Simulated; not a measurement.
# V2ZrScSi2, a composed functional: a self-consistent calculation at fixed positions

Program: an electronic-structure code (development build), plane waves with its own PAW datasets. The cell is a crystal's, with a point defect. It was generated, and needn't be a real material.

## Input

Lengths are in Å, energies in eV and positions fractional. Keys for the starting density, mixing and convergence are left out.

```yaml
crystal:
  lattice:
    - [3.770228, -0.020494, -0.077528]
    - [-0.020494, 3.829422, 0.045171]
    - [-0.151321, 0.088166, 7.271224]
  atoms:
    - { symbol: V, position: [0.993991, 0.008328, 0.005256], spin: 2.0 }
    - { symbol: V, position: [0.522193, 0.502788, 0.004111], spin: 2.0 }
    - { symbol: Zr, position: [0.498687, 0.006204, 0.641008], spin: 0.0 }
    - { symbol: Sc, position: [0.003253, 0.510359, 0.351219], spin: 0.0 }
    - { symbol: Si, position: [0.484523, 0.986231, 0.268874], spin: 0.0 }
    - { symbol: Si, position: [0.013276, 0.503801, 0.752151], spin: 0.0 }
kpoints:
  mp_grid: { grid: [5, 5, 3], shift: [0, 0, 0] }
magnetization:
  spin_polarized: true
scf:
  occupations: { method: fermi_dirac }
hamiltonian:
  pseudopotentials: { kind: paw }
  xc:
    exchange: hjs_pbesol
    correlation: pbesol
    exx: { coeff: 0.213, omega: 0.176 }
basis:
  ecutwfc: 420
```

## Result

- Free energy: -13298.0882 eV per cell, -2216.3480 eV per atom (its zero depends on the PAW datasets)
- Energy extrapolated to zero smearing: -13298.0424 eV per cell
- Valence electrons: 57
- k-points at the start of the run: 38
- Spin: collinear
- Total spin moment of the cell: about 0.1 μB

Electrons near each atom are the smooth valence density's integral over a sphere (radii in Å: V 1.40, Zr 1.40, Sc 1.40, Si 1.40). The spheres may overlap, only waves up to 11 Å⁻¹ are summed, and the values aren't ionic charges. The spin moments are the program's own, from other spheres that don't overlap.

| Atom | Electrons | Spin moment, μB |
|---|---|---|
| V 1 | 12.19 | -1.64 |
| V 2 | 12.19 | 1.65 |
| Zr 3 | 9.96 | 0.01 |
| Sc 4 | 9.55 | 0.00 |
| Si 5 | 3.57 | 0.00 |
| Si 6 | 3.58 | 0.00 |

Long-wave Fourier components of the smooth valence density, as its integral over the cell times exp(-iG·r), in electrons:

| h k l | d, Å | Re | Im |
|---|---|---|---|
| 0 0 1 | 7.265 | 11.1 | -0.48 |
| 0 1 0 | 3.828 | -0.03 | 0.08 |
| 1 0 0 | 3.768 | 0.14 | 1.17 |
| 0 0 2 | 3.632 | 11.9 | -0.69 |
| 0 1 1 | 3.420 | 0.30 | 7.29 |
| 1 0 -1 | 3.402 | 0.47 | 9.64 |
| 0 1 -1 | 3.354 | -0.99 | -8.13 |
| 1 0 1 | 3.290 | 0.31 | -6.09 |
| 1 -1 0 | 2.699 | 2.84 | -0.69 |
| 1 1 0 | 2.672 | 2.96 | -0.73 |
| 1 0 -2 | 2.671 | -0.78 | -8.40 |
| 0 1 2 | 2.667 | 0.09 | -10.6 |
| 0 1 -2 | 2.605 | 1.21 | 9.47 |
| 1 -1 -1 | 2.569 | 20.9 | -0.20 |

This state isn't known to be the ground state.
